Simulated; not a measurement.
# CsLi5Sn4, PBE: a self-consistent calculation at fixed positions

Program: an electronic-structure code (development build), plane waves with its own PAW datasets. The cell is a known structure type with other elements put in, then strained and with its atoms displaced. It was generated, and needn't be a real material.

## Input

Lengths are in Å, energies in eV and positions fractional. Keys for the starting density, mixing and convergence are left out.

```yaml
crystal:
  lattice:
    - [5.063336, 0.091895, 0.20816]
    - [-2.452085, 4.265617, -0.077946]
    - [-2.037849, 1.458983, 11.17808]
  atoms:
    - { symbol: Cs, position: [0.508311, 0.526104, 0.488278] }
    - { symbol: Li, position: [0.599569, 0.441914, 0.76167] }
    - { symbol: Li, position: [0.908327, 0.043913, 0.82962] }
    - { symbol: Sn, position: [0.739158, 0.235651, 0.299018] }
    - { symbol: Sn, position: [0.682441, 0.352505, 0.032815] }
    - { symbol: Li, position: [0.848191, 0.125092, 0.558088] }
    - { symbol: Sn, position: [0.236229, 0.770373, 0.665794] }
    - { symbol: Li, position: [0.070228, 0.946436, 0.176065] }
    - { symbol: Sn, position: [0.29512, 0.667354, 0.94189] }
    - { symbol: Li, position: [0.171038, 0.902895, 0.414904] }
kpoints:
  mp_grid: { grid: [4, 4, 2], shift: [0.0, 0.5, 0.5] }
magnetization:
  spin_polarized: false
scf:
  occupations: { method: fermi_dirac }
  lower_state_search: "off"
hamiltonian:
  pseudopotentials: { kind: paw }
  xc: pbe
basis:
  ecutwfc: 420
```

## Result

- Free energy: -30791.4455 eV per cell, -3079.1445 eV per atom (its zero depends on the PAW datasets)
- Energy extrapolated to zero smearing: -30791.3889 eV per cell
- Valence electrons: 80
- k-points at the start of the run: 16
- Spin: not polarised

Electrons near each atom are the smooth valence density's integral over a sphere (radii in Å: Cs 1.40, Li 1.40, Sn 1.40). The spheres may overlap, only waves up to 11 Å⁻¹ are summed, and the values aren't ionic charges.

| Atom | Electrons |
|---|---|
| Cs 1 | 6.80 |
| Li 2 | 2.54 |
| Li 3 | 2.45 |
| Sn 4 | 12.22 |
| Sn 5 | 12.18 |
| Li 6 | 2.62 |
| Sn 7 | 12.28 |
| Li 8 | 2.42 |
| Sn 9 | 12.17 |
| Li 10 | 2.67 |

Long-wave Fourier components of the smooth valence density, as its integral over the cell times exp(-iG·r), in electrons:

| h k l | d, Å | Re | Im |
|---|---|---|---|
| 0 0 1 | 11.244 | 4.26 | 2.56 |
| 0 0 2 | 5.622 | 7.94 | 1.52 |
| 1 0 0 | 4.432 | -7.92 | 1.14 |
| 0 1 0 | 4.269 | -8.58 | 0.60 |
| 1 -1 0 | 4.223 | -24.3 | -4.78 |
| 1 -1 -1 | 4.221 | -0.94 | -1.85 |
| 1 0 -1 | 4.202 | -22.1 | 2.35 |
| 0 1 1 | 4.185 | -28.6 | -4.54 |
| 1 0 1 | 4.049 | 16.4 | 1.68 |
| 0 1 -1 | 3.822 | 11.2 | 0.17 |
| 0 0 3 | 3.748 | 20.3 | 6.08 |
| 1 -1 1 | 3.731 | -10.2 | -1.15 |
| 1 -1 -2 | 3.727 | 13.2 | 0.11 |
| 0 1 2 | 3.648 | -8.25 | 1.35 |

This state isn't known to be the ground state.
